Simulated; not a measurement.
# I2MnCo4, r2SCAN: a self-consistent calculation at fixed positions

Program: an electronic-structure code (development build), plane waves with its own PAW datasets. The cell is a crystal's, with a point defect. It was generated, and needn't be a real material.

## Input

Lengths are in Å, energies in eV and positions fractional. Keys for the starting density, mixing and convergence are left out.

```yaml
crystal:
  lattice:
    - [-3.356619, 0.009552, 3.490993]
    - [3.081424, -0.182927, 3.215798]
    - [-0.192479, 6.579151, -0.173375]
  atoms:
    - { symbol: I, position: [0.984303, 0.003629, 0.50274] }
    - { symbol: I, position: [0.493405, 0.504084, 0.024881] }
    - { symbol: Mn, position: [0.486921, 0.504852, 0.488125] }
    - { symbol: Co, position: [0.026865, 0.501394, 0.260173] }
    - { symbol: Co, position: [0.50297, 0.001257, 0.743051] }
    - { symbol: Co, position: [0.00474, 0.484789, 0.747002] }
    - { symbol: Co, position: [0.496044, 0.002396, 0.258487] }
kpoints:
  mp_grid: { grid: [4, 4, 3], shift: [0.0, 0.0, 0.5] }
magnetization:
  spin_polarized: false
scf:
  occupations: { method: methfessel_paxton, width: 0.0793 }
  lower_state_search: "off"
hamiltonian:
  pseudopotentials: { kind: paw }
  xc: r2scan
total_charge: 2
basis:
  ecutwfc: 500
```

## Result

- Free energy: -39495.7010 eV per cell, -5642.2430 eV per atom (its zero depends on the PAW datasets)
- Energy extrapolated to zero smearing: -39495.6997 eV per cell
- Valence electrons: 115
- k-points at the start of the run: 26
- Spin: not polarised

Electrons near each atom are the smooth valence density's integral over a sphere (radii in Å: I 1.40, Mn 1.40, Co 1.39). The spheres may overlap, only waves up to 11 Å⁻¹ are summed, and the values aren't ionic charges.

| Atom | Electrons |
|---|---|
| I 1 | 14.86 |
| I 2 | 14.91 |
| Mn 3 | 13.91 |
| Co 4 | 16.08 |
| Co 5 | 15.99 |
| Co 6 | 15.98 |
| Co 7 | 16.15 |

Long-wave Fourier components of the smooth valence density, as its integral over the cell times exp(-iG·r), in electrons:

| h k l | d, Å | Re | Im |
|---|---|---|---|
| 0 0 1 | 6.563 | -16.7 | -3.06 |
| 1 0 0 | 4.839 | -13.0 | -3.37 |
| 0 1 0 | 4.439 | -12.3 | -1.19 |
| 1 0 1 | 3.907 | -14.7 | 2.67 |
| 1 0 -1 | 3.882 | -9.15 | -3.70 |
| 0 1 -1 | 3.823 | -13.6 | -2.72 |
| 0 1 1 | 3.547 | -10.0 | 3.08 |
| 1 1 0 | 3.341 | -19.8 | 3.30 |
| 0 0 2 | 3.281 | -20.4 | -0.67 |
| 1 -1 0 | 3.206 | -19.9 | 6.61 |
| 1 1 -1 | 3.047 | -10.7 | 1.06 |
| 1 -1 1 | 2.954 | -7.84 | -4.05 |
| 1 1 1 | 2.912 | -5.10 | -3.54 |
| 1 -1 -1 | 2.812 | -7.43 | 0.33 |

This state isn't known to be the ground state.
